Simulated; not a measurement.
# Ti4O6, a composed functional +U: a self-consistent calculation at fixed positions

Program: an electronic-structure code (development build), plane waves with its own PAW datasets. The cell is strained, with displaced atoms. It was generated, and needn't be a real material.

## Input

Lengths are in Å, energies in eV and positions fractional. Keys for the starting density, mixing and convergence are left out.

```yaml
crystal:
  lattice:
    - [5.29962167, 0.00302862, 0.02321935]
    - [2.90209306, 4.55070833, 0.00378502]
    - [2.91863432, 1.60203997, 4.20549013]
  atoms:
    - { symbol: Ti, position: [0.10684781, 0.09896801, 0.09314935], spin: 1.0 }
    - { symbol: Ti, position: [0.37394095, 0.41212565, 0.39936702], spin: 1.0 }
    - { symbol: Ti, position: [0.90892359, 0.89944941, 0.90647177], spin: 1.0 }
    - { symbol: Ti, position: [0.58904712, 0.59512031, 0.61768373], spin: 1.0 }
    - { symbol: O, position: [0.70178589, 0.79318075, 0.24183417], spin: 0.0 }
    - { symbol: O, position: [0.25527363, 0.70444267, 0.80396687], spin: 0.0 }
    - { symbol: O, position: [0.78157058, 0.27271089, 0.70267979], spin: 0.0 }
    - { symbol: O, position: [0.2955551, 0.23666179, 0.72398549], spin: 0.0 }
    - { symbol: O, position: [0.7411832, 0.30607358, 0.20241702], spin: 0.0 }
    - { symbol: O, position: [0.17681883, 0.75489958, 0.30257121], spin: 0.0 }
kpoints:
  mp_grid: { grid: [4, 4, 4], shift: [0.5, 0.5, 0.5] }
magnetization:
  spin_polarized: true
scf:
  occupations: { method: fermi_dirac }
hamiltonian:
  pseudopotentials: { kind: paw }
  xc: { exchange: r2scan, correlation: pbe }
  hubbard:
    projectors: all-electron-ortho-atomic
    sites: [{ species: Ti, l: d, u_eff: 6.11 }]
basis:
  ecutwfc: 500
```

## Result

- Free energy: -13386.1023 eV per cell, -1338.6102 eV per atom (its zero depends on the PAW datasets)
- Energy extrapolated to zero smearing: -13386.1023 eV per cell
- Valence electrons: 84
- k-points at the start of the run: 32
- Spin: collinear
- Total spin moment of the cell: about 0.0 μB

Electrons near each atom are the smooth valence density's integral over a sphere (radii in Å: Ti 1.40, O 0.95). The spheres may overlap, only waves up to 11 Å⁻¹ are summed, and the values aren't ionic charges. The spin moments are the program's own, from other spheres that don't overlap.

| Atom | Electrons | Spin moment, μB |
|---|---|---|
| Ti 1 | 15.15 | -0.29 |
| Ti 2 | 16.42 | 0.22 |
| Ti 3 | 15.66 | 0.26 |
| Ti 4 | 16.41 | -0.23 |
| O 5 | 6.48 | 0.00 |
| O 6 | 6.76 | 0.01 |
| O 7 | 6.59 | 0.01 |
| O 8 | 6.73 | -0.01 |
| O 9 | 6.35 | 0.00 |
| O 10 | 6.57 | 0.00 |

Long-wave Fourier components of the smooth valence density, as its integral over the cell times exp(-iG·r), in electrons:

| h k l | d, Å | Re | Im |
|---|---|---|---|
| 1 1 1 | 4.465 | 2.42 | 0.47 |
| 0 1 0 | 4.253 | -2.63 | 0.40 |
| 0 0 1 | 4.196 | 0.49 | 0.62 |
| 1 0 0 | 4.167 | 0.48 | -1.83 |
| 0 1 1 | 3.718 | 20.6 | -0.68 |
| 1 0 1 | 3.696 | 18.7 | -0.10 |
| 1 1 0 | 3.668 | 19.7 | 1.28 |
| 1 2 1 | 2.695 | -29.4 | 0.97 |
| 1 1 2 | 2.676 | -29.3 | 2.07 |
| 2 1 1 | 2.643 | -28.5 | -2.57 |
| 1 -1 0 | 2.570 | 17.7 | -0.20 |
| 0 1 -1 | 2.566 | 16.8 | 2.54 |
| 1 0 -1 | 2.535 | 16.5 | 3.01 |
| 1 2 2 | 2.310 | -0.34 | 0.18 |

This state isn't known to be the ground state.
